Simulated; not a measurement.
# LiBC4N4, a composed functional: a self-consistent calculation at fixed positions

Program: an electronic-structure code (development build), plane waves with its own PAW datasets. The cell is a slab in vacuum. It was generated, and needn't be a real material.

## Input

Lengths are in Å, energies in eV and positions fractional. Keys for the starting density, mixing and convergence are left out.

```yaml
crystal:
  lattice:
    - [7.575128, 0.0, 0.0]
    - [-3.732646, -6.846947, 0.0]
    - [0.0, 0.0, 18.53714322]
  atoms:
    - { symbol: Li, position: [0.583276, 0.414147, 0.45853883] }
    - { symbol: B, position: [0.250999, 0.739531, 0.54146117] }
    - { symbol: C, position: [0.362647, 0.636532, 0.51569468] }
    - { symbol: C, position: [0.36668, 0.971556, 0.5138731] }
    - { symbol: C, position: [0.915571, 0.081741, 0.46122465] }
    - { symbol: C, position: [0.031365, 0.635469, 0.5170282] }
    - { symbol: "N", position: [0.44566, 0.558246, 0.49603409] }
    - { symbol: "N", position: [0.441288, 0.130089, 0.49366235] }
    - { symbol: "N", position: [0.914801, 0.075693, 0.52211681] }
    - { symbol: "N", position: [0.868728, 0.558151, 0.49560018] }
kpoints:
  mp_grid: { grid: [3, 3, 1], shift: [0.0, 0.0, 0.0] }
magnetization:
  spin_polarized: false
scf:
  occupations: { method: fermi_dirac }
  lower_state_search: "off"
hamiltonian:
  pseudopotentials: { kind: paw }
  xc: { exchange: { pbe: 0.19, rpw86: 0.81 }, correlation: vwn5 }
efield:
  axis: 3
  dipole_correction: true
  amplitude: -0.05
basis:
  ecutwfc: 420
```

## Result

- Free energy: -2982.4195 eV per cell, -298.2420 eV per atom (its zero depends on the PAW datasets)
- Energy extrapolated to zero smearing: -2982.3174 eV per cell
- Valence electrons: 42
- k-points at the start of the run: 5
- Spin: not polarised

Electrons near each atom are the smooth valence density's integral over a sphere (radii in Å: Li 1.40, B 1.15, C 1.06, N 1.02). The spheres may overlap, only waves up to 11 Å⁻¹ are summed, and the values aren't ionic charges.

| Atom | Electrons |
|---|---|
| Li 1 | 3.01 |
| B 2 | 3.52 |
| C 3 | 4.96 |
| C 4 | 4.71 |
| C 5 | 4.58 |
| C 6 | 4.82 |
| N 7 | 5.36 |
| N 8 | 5.30 |
| N 9 | 5.32 |
| N 10 | 5.29 |

Long-wave Fourier components of the smooth valence density, as its integral over the cell times exp(-iG·r), in electrons:

| h k l | d, Å | Re | Im |
|---|---|---|---|
| 0 0 1 | 18.537 | -41.0 | 0.43 |
| 0 0 2 | 9.269 | 38.2 | -0.84 |
| 0 1 0 | 6.847 | -1.40 | 2.88 |
| 1 0 0 | 6.651 | -1.56 | -2.52 |
| 1 -1 0 | 6.606 | -2.69 | -1.13 |
| 0 1 1 | 6.423 | -0.14 | -2.63 |
| 0 1 -1 | 6.423 | 3.11 | -3.04 |
| 1 0 1 | 6.260 | 3.14 | 2.92 |
| 1 0 -1 | 6.260 | 0.16 | 2.05 |
| 1 -1 1 | 6.223 | 2.17 | -0.24 |
| 1 -1 -1 | 6.223 | 3.13 | 2.69 |
| 0 0 3 | 6.179 | -33.9 | 1.17 |
| 0 1 2 | 5.507 | 1.32 | 2.26 |
| 0 1 -2 | 5.507 | -4.73 | 3.17 |

This state isn't known to be the ground state.
